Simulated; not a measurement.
# Zn, a composed functional: a self-consistent calculation at fixed positions

Program: an electronic-structure code (development build), plane waves with its own PAW datasets. The cell is a known structure type with other elements put in, at an estimated volume. It was generated, and needn't be a real material.

## Input

Lengths are in Å, energies in eV and positions fractional. Keys for the starting density, mixing and convergence are left out.

```yaml
crystal:
  lattice:
    - [-1.888228, 1.888228, 1.888228]
    - [1.888228, -1.888228, 1.888228]
    - [1.888228, 1.888228, -1.888228]
  atoms:
    - { symbol: Zn, position: [0.0, 0.0, 0.0] }
kpoints:
  mp_grid: { grid: [4, 4, 4], shift: [0, 0, 0] }
magnetization:
  spin_polarized: false
scf:
  occupations: { method: methfessel_paxton, width: 0.1814 }
hamiltonian:
  pseudopotentials: { kind: paw }
  xc:
    exchange: pbe
    correlation: pbe
    exx: { coeff: 0.278, omega: 0.164 }
basis:
  ecutwfc: 420
```

## Result

The hybrid ran on the mesh above. Its free energy and density were then corrected to a 7×7×7 mesh, by adding the change that a PBE run showed between the two meshes.

- Free energy: -3318.3611 eV per cell, -3318.3611 eV per atom (its zero depends on the PAW datasets)
- Valence electrons: 12
- k-points at the start of the run: 8
- Spin: not polarised

Electrons near each atom are the smooth valence density's integral over a sphere (radii in Å: Zn 1.40). The spheres may overlap, only waves up to 11 Å⁻¹ are summed, and the values aren't ionic charges.

| Atom | Electrons |
|---|---|
| Zn 1 | 10.79 |

Long-wave Fourier components of the smooth valence density, as its integral over the cell times exp(-iG·r), in electrons:

| h k l | d, Å | Re | Im |
|---|---|---|---|
| 0 0 1 | 2.670 | 7.88 | 0.00 |
| 0 1 0 | 2.670 | 7.88 | 0.00 |
| 0 1 -1 | 2.670 | 7.88 | 0.00 |
| 1 0 0 | 2.670 | 7.88 | 0.00 |
| 1 0 -1 | 2.670 | 7.88 | 0.00 |
| 1 -1 0 | 2.670 | 7.88 | 0.00 |
| 1 1 -1 | 1.888 | 6.17 | 0.00 |
| 1 -1 1 | 1.888 | 6.17 | 0.00 |
| 1 -1 -1 | 1.888 | 6.17 | 0.00 |
| 0 1 1 | 1.542 | 5.10 | 0.00 |
| 0 1 -2 | 1.542 | 5.10 | 0.00 |
| 0 2 -1 | 1.542 | 5.10 | 0.00 |
| 1 0 1 | 1.542 | 5.10 | 0.00 |
| 1 0 -2 | 1.542 | 5.10 | 0.00 |

This state isn't known to be the ground state.
